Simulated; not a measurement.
# Cl8Ba4, LDA: a self-consistent calculation at fixed positions

Program: an electronic-structure code (development build), plane waves with its own PAW datasets. The cell matches entry 1527182 of the Crystallography Open Database, at 0.996 times its volume per atom.

## Input

Lengths are in Å, energies in eV and positions fractional. Keys for the starting density, mixing and convergence are left out.

```yaml
crystal:
  lattice:
    - [7.85510853, 0.0, 0.0]
    - [0.0, 4.72505003, 0.0]
    - [0.0, 0.0, 9.40915162]
  atoms:
    - { symbol: Cl, position: [0.1504, 0.25, 0.413] }
    - { symbol: Cl, position: [0.3496, 0.75, 0.913] }
    - { symbol: Cl, position: [0.6504, 0.25, 0.087] }
    - { symbol: Cl, position: [0.8496, 0.75, 0.587] }
    - { symbol: Ba, position: [0.2514, 0.25, 0.1209] }
    - { symbol: Ba, position: [0.2486, 0.75, 0.6209] }
    - { symbol: Ba, position: [0.7514, 0.25, 0.3791] }
    - { symbol: Ba, position: [0.7486, 0.75, 0.8791] }
    - { symbol: Cl, position: [0.029, 0.25, 0.8392] }
    - { symbol: Cl, position: [0.471, 0.75, 0.3392] }
    - { symbol: Cl, position: [0.529, 0.25, 0.6608] }
    - { symbol: Cl, position: [0.971, 0.75, 0.1608] }
kpoints:
  mp_grid: { grid: [3, 4, 2], shift: [0.0, 0.5, 0.0] }
magnetization:
  spin_polarized: false
scf:
  occupations: { method: gaussian, width: 0.1115 }
  lower_state_search: "off"
hamiltonian:
  pseudopotentials: { kind: paw }
  xc: lda
basis:
  ecutwfc: 420
```

## Result

- Free energy: -31501.7402 eV per cell, -2625.1450 eV per atom (its zero depends on the PAW datasets)
- Energy extrapolated to zero smearing: -31501.7402 eV per cell
- Valence electrons: 96
- k-points at the start of the run: 8
- Spin: not polarised

Electrons near each atom are the smooth valence density's integral over a sphere (radii in Å: Cl 1.28, Ba 1.40). The spheres may overlap, only waves up to 11 Å⁻¹ are summed, and the values aren't ionic charges.

| Atom | Electrons |
|---|---|
| Cl 1 | 6.23 |
| Cl 2 | 6.23 |
| Cl 3 | 6.23 |
| Cl 4 | 6.23 |
| Ba 5 | 7.32 |
| Ba 6 | 7.32 |
| Ba 7 | 7.32 |
| Ba 8 | 7.32 |
| Cl 9 | 6.17 |
| Cl 10 | 6.17 |
| Cl 11 | 6.17 |
| Cl 12 | 6.17 |

Long-wave Fourier components of the smooth valence density, as its integral over the cell times exp(-iG·r), in electrons:

| h k l | d, Å | Re | Im |
|---|---|---|---|
| 1 0 1 | 6.030 | 0.38 | 0.00 |
| 1 0 -1 | 6.030 | 0.38 | 0.00 |
| 0 0 2 | 4.705 | 1.84 | 0.00 |
| 0 1 1 | 4.223 | -8.45 | 0.00 |
| 0 1 -1 | 4.223 | 8.45 | 0.00 |
| 1 0 2 | 4.036 | -3.55 | 0.00 |
| 1 0 -2 | 4.036 | 3.55 | 0.00 |
| 2 0 0 | 3.928 | -8.38 | 0.00 |
| 1 1 1 | 3.719 | -2.97 | 0.00 |
| 1 1 -1 | 3.719 | -2.97 | 0.00 |
| 1 -1 1 | 3.719 | 2.97 | 0.00 |
| 1 -1 -1 | 3.719 | 2.97 | 0.00 |
| 2 0 1 | 3.624 | -3.29 | 0.00 |
| 2 0 -1 | 3.624 | 3.29 | 0.00 |

This state isn't known to be the ground state.
